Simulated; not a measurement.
# TiLi2, a composed functional: a self-consistent calculation at fixed positions

Program: an electronic-structure code (development build), plane waves with its own PAW datasets. The cell is a known structure type with other elements put in, at an estimated volume. It was generated, and needn't be a real material.

## Input

Lengths are in Å, energies in eV and positions fractional. Keys for the starting density, mixing and convergence are left out.

```yaml
crystal:
  lattice:
    - [4.29666465, 0.0, 0.0]
    - [-2.14833182, 3.72102178, 0.0]
    - [0.0, 0.0, 2.77217345]
  atoms:
    - { symbol: Ti, position: [0.0, 0.0, 0.0], spin: 1.0 }
    - { symbol: Li, position: [0.3333, 0.6667, 0.5] }
    - { symbol: Li, position: [0.6666, 0.3333, 0.5] }
kpoints:
  mp_grid: { grid: [5, 5, 6], shift: [0, 0, 0] }
magnetization:
  spin_polarized: true
scf:
  occupations: { method: fermi_dirac }
hamiltonian:
  pseudopotentials: { kind: paw }
  xc:
    exchange: pbe
    correlation: pbe
    exx: { coeff: 0.158, omega: 0.19 }
basis:
  ecutwfc: 420
```

## Result

- Free energy: -2907.0753 eV per cell, -969.0251 eV per atom (its zero depends on the PAW datasets)
- Energy extrapolated to zero smearing: -2907.0501 eV per cell
- Valence electrons: 18
- k-points at the start of the run: 36
- Spin: collinear
- Total spin moment of the cell: about 0.3 μB

Electrons near each atom are the smooth valence density's integral over a sphere (radii in Å: Ti 1.40, Li 1.40). The spheres may overlap, only waves up to 11 Å⁻¹ are summed, and the values aren't ionic charges. The spin moments are the program's own, from other spheres that don't overlap.

| Atom | Electrons | Spin moment, μB |
|---|---|---|
| Ti 1 | 10.70 | 0.22 |
| Li 2 | 3.01 | 0.00 |
| Li 3 | 3.01 | 0.00 |

Long-wave Fourier components of the smooth valence density, as its integral over the cell times exp(-iG·r), in electrons:

| h k l | d, Å | Re | Im |
|---|---|---|---|
| 0 1 0 | 3.721 | 6.29 | 0.00 |
| 1 0 0 | 3.721 | 6.29 | 0.00 |
| 1 -1 0 | 3.721 | 6.29 | 0.00 |
| 0 0 1 | 2.772 | 2.96 | 0.00 |
| 0 1 1 | 2.223 | 6.97 | 0.00 |
| 0 1 -1 | 2.223 | 6.97 | 0.00 |
| 1 0 1 | 2.223 | 6.97 | 0.00 |
| 1 0 -1 | 2.223 | 6.97 | 0.00 |
| 1 -1 1 | 2.223 | 6.97 | 0.00 |
| 1 -1 -1 | 2.223 | 6.97 | 0.00 |
| 1 1 0 | 2.148 | 8.39 | 0.00 |
| 1 -2 0 | 2.148 | 8.39 | 0.00 |
| 2 -1 0 | 2.148 | 8.39 | 0.00 |
| 0 2 0 | 1.861 | 3.06 | 0.00 |

This state isn't known to be the ground state.
